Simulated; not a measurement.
# Lu2Br2O2Rh, PBE with spin-orbit coupling: a self-consistent calculation at fixed positions

Program: an electronic-structure code (development build), plane waves with its own PAW datasets. The cell is a crystal's, with a point defect. It was generated, and needn't be a real material.

## Input

Lengths are in Å, energies in eV and positions fractional. Keys for the starting density, mixing and convergence are left out.

```yaml
crystal:
  lattice:
    - [3.81974, -0.011953, 0.085305]
    - [-0.011953, 3.766622, -0.102186]
    - [0.189301, -0.226761, 8.898763]
  atoms:
    - { symbol: Lu, position: [0.732399, 0.73367, 0.369278] }
    - { symbol: Lu, position: [0.250504, 0.258304, 0.645117] }
    - { symbol: Br, position: [0.255144, 0.241324, 0.183401] }
    - { symbol: Br, position: [0.768247, 0.749192, 0.808222] }
    - { symbol: O, position: [0.73761, 0.245657, 0.501125] }
    - { symbol: O, position: [0.232112, 0.756942, 0.485953] }
    - { symbol: Rh, position: [0.727886, 0.32978, 0.003734] }
kpoints:
  mp_grid: { grid: [5, 5, 2], shift: [0.0, 0.5, 0.0] }
magnetization:
  noncollinear: true
  spin_orbit: true
scf:
  occupations: { method: gaussian, width: 0.0356 }
hamiltonian:
  pseudopotentials: { kind: paw_fr }
  xc: pbe
total_charge: -1
basis:
  ecutwfc: 420
```

## Result

- Free energy: -42600.6202 eV per cell, -6085.8029 eV per atom (its zero depends on the PAW datasets)
- Energy extrapolated to zero smearing: -42600.6202 eV per cell
- Valence electrons: 94
- k-points at the start of the run: 26
- Spin: spinor wavefunctions, with every site's spin moment under 0.01 μB

Electrons near each atom are the smooth valence density's integral over a sphere (radii in Å: Lu 1.40, Br 1.40, O 0.95, Rh 1.40). The spheres may overlap, only waves up to 11 Å⁻¹ are summed, and the values aren't ionic charges.

| Atom | Electrons |
|---|---|
| Lu 1 | 23.13 |
| Lu 2 | 22.96 |
| Br 3 | 6.34 |
| Br 4 | 6.34 |
| O 5 | 5.77 |
| O 6 | 5.77 |
| Rh 7 | 16.41 |

Long-wave Fourier components of the smooth valence density, as its integral over the cell times exp(-iG·r), in electrons:

| h k l | d, Å | Re | Im |
|---|---|---|---|
| 0 0 1 | 8.883 | -21.2 | 0.62 |
| 0 0 2 | 4.441 | 11.3 | 0.47 |
| 1 0 0 | 3.817 | -3.46 | 12.5 |
| 0 1 0 | 3.763 | -8.57 | -11.1 |
| 1 0 1 | 3.563 | 21.1 | 12.7 |
| 0 1 -1 | 3.532 | -26.1 | -12.6 |
| 1 0 -1 | 3.453 | -21.7 | 8.52 |
| 0 1 1 | 3.401 | 17.6 | -11.2 |
| 0 0 3 | 2.961 | 25.7 | -6.21 |
| 1 0 2 | 2.959 | -37.2 | 12.1 |
| 0 1 -2 | 2.948 | 33.8 | -5.85 |
| 1 0 -2 | 2.835 | 33.3 | 14.5 |
| 0 1 2 | 2.800 | -41.2 | -6.89 |
| 1 -1 0 | 2.686 | 20.4 | -6.32 |

This state isn't known to be the ground state.
